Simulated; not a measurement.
# YB2, LDA: a self-consistent calculation at fixed positions

Program: an electronic-structure code (development build), plane waves with its own PAW datasets. The cell is a known structure type with other elements put in, at an estimated volume. It was generated, and needn't be a real material.

## Input

Lengths are in Å, energies in eV and positions fractional. Keys for the starting density, mixing and convergence are left out.

```yaml
crystal:
  lattice:
    - [3.404068, 0.0, 0.0]
    - [-1.702034, 2.948015, 0.0]
    - [0.0, 0.0, 3.48403]
  atoms:
    - { symbol: "Y", position: [0.0, 0.0, 0.0] }
    - { symbol: B, position: [0.3333, 0.6667, 0.5] }
    - { symbol: B, position: [0.6666, 0.3333, 0.5] }
kpoints:
  mp_grid: { grid: [6, 6, 5], shift: [0.0, 0.0, 0.5] }
magnetization:
  spin_polarized: false
scf:
  occupations: { method: fermi_dirac }
  lower_state_search: "off"
hamiltonian:
  pseudopotentials: { kind: paw }
  xc: lda
basis:
  ecutwfc: 420
```

## Result

- Free energy: -4046.6964 eV per cell, -1348.8988 eV per atom (its zero depends on the PAW datasets)
- Energy extrapolated to zero smearing: -4046.6843 eV per cell
- Valence electrons: 17
- k-points at the start of the run: 39
- Spin: not polarised

Electrons near each atom are the smooth valence density's integral over a sphere (radii in Å: Y 1.40, B 1.15). The spheres may overlap, only waves up to 11 Å⁻¹ are summed, and the values aren't ionic charges.

| Atom | Electrons |
|---|---|
| Y 1 | 9.27 |
| B 2 | 2.91 |
| B 3 | 2.91 |

Long-wave Fourier components of the smooth valence density, as its integral over the cell times exp(-iG·r), in electrons:

| h k l | d, Å | Re | Im |
|---|---|---|---|
| 0 0 1 | 3.484 | 2.87 | 0.00 |
| 0 1 0 | 2.948 | 3.81 | 0.00 |
| 1 0 0 | 2.948 | 3.81 | 0.00 |
| 1 -1 0 | 2.948 | 3.81 | 0.00 |
| 0 1 1 | 2.251 | 4.29 | 0.00 |
| 0 1 -1 | 2.251 | 4.29 | 0.00 |
| 1 0 1 | 2.251 | 4.29 | 0.00 |
| 1 0 -1 | 2.251 | 4.29 | 0.00 |
| 1 -1 1 | 2.251 | 4.29 | 0.00 |
| 1 -1 -1 | 2.251 | 4.29 | 0.00 |
| 0 0 2 | 1.742 | 2.42 | 0.00 |
| 1 1 0 | 1.702 | 2.25 | 0.00 |
| 1 -2 0 | 1.702 | 2.25 | 0.00 |
| 2 -1 0 | 1.702 | 2.25 | 0.00 |

This state isn't known to be the ground state.
